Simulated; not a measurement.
# Ba2CaWO6, r2SCAN: a self-consistent calculation at fixed positions

Program: an electronic-structure code (development build), plane waves with its own PAW datasets. The cell matches entry 1563079 of the Crystallography Open Database, at 0.976 times its volume per atom.

## Input

Lengths are in Å, energies in eV and positions fractional. Keys for the starting density, mixing and convergence are left out.

```yaml
crystal:
  lattice:
    - [-2.94445792, 2.94445792, 4.16644713]
    - [2.94445792, -2.94445792, 4.16644713]
    - [2.94445792, 2.94445792, -4.16644713]
  atoms:
    - { symbol: Ba, position: [0.75, 0.25, 0.5] }
    - { symbol: Ba, position: [0.25, 0.75, 0.5] }
    - { symbol: Ca, position: [0.0, 0.0, 0.0] }
    - { symbol: W, position: [0.5, 0.5, 0.0] }
    - { symbol: O, position: [0.2733, 0.2733, 0.0] }
    - { symbol: O, position: [0.7267, 0.7267, 0.0] }
    - { symbol: O, position: [0.2793, 0.26188, 0.54118] }
    - { symbol: O, position: [0.26188, 0.7207, 0.98258] }
    - { symbol: O, position: [0.7207, 0.73812, 0.45882] }
    - { symbol: O, position: [0.73812, 0.2793, 0.01742] }
kpoints:
  mp_grid: { grid: [4, 4, 4], shift: [0.0, 0.0, 0.0] }
magnetization:
  spin_polarized: false
scf:
  occupations: { method: fermi_dirac, width: 0.1285 }
  lower_state_search: "off"
hamiltonian:
  pseudopotentials: { kind: paw }
  xc: r2scan
basis:
  ecutwfc: 500
```

## Result

- Free energy: -27574.4396 eV per cell, -2757.4440 eV per atom (its zero depends on the PAW datasets)
- Energy extrapolated to zero smearing: -27574.4396 eV per cell
- Valence electrons: 80
- k-points at the start of the run: 14
- Spin: not polarised

Electrons near each atom are the smooth valence density's integral over a sphere (radii in Å: Ba 1.40, Ca 1.40, W 1.40, O 0.95). The spheres may overlap, only waves up to 11 Å⁻¹ are summed, and the values aren't ionic charges.

| Atom | Electrons |
|---|---|
| Ba 1 | 7.36 |
| Ba 2 | 7.36 |
| Ca 3 | 8.83 |
| W 4 | 13.68 |
| O 5 | 5.80 |
| O 6 | 5.80 |
| O 7 | 5.79 |
| O 8 | 5.79 |
| O 9 | 5.79 |
| O 10 | 5.79 |

Long-wave Fourier components of the smooth valence density, as the integral over the cell of the density times exp(-iG·r), in electrons:

| h k l | d, Å | Re | Im |
|---|---|---|---|
| 0 1 0 | 4.809 | -7.08 | 0.00 |
| 0 1 -1 | 4.809 | -7.08 | 0.00 |
| 1 0 0 | 4.809 | -7.08 | 0.00 |
| 1 0 -1 | 4.809 | -7.08 | 0.00 |
| 1 1 -1 | 4.166 | 16.7 | 0.00 |
| 0 0 1 | 4.164 | 16.5 | 0.00 |
| 1 -1 0 | 4.164 | 16.5 | 0.00 |
| 0 2 -1 | 2.945 | 10.7 | 0.00 |
| 1 1 0 | 2.945 | 10.7 | 0.00 |
| 1 1 -2 | 2.945 | 10.7 | 0.00 |
| 2 0 -1 | 2.945 | 10.7 | 0.00 |
| 1 -1 1 | 2.945 | 10.8 | 0.00 |
| 1 -1 -1 | 2.945 | 10.8 | 0.00 |
| 1 2 -2 | 2.512 | 0.47 | 0.00 |

This state isn't known to be the ground state.
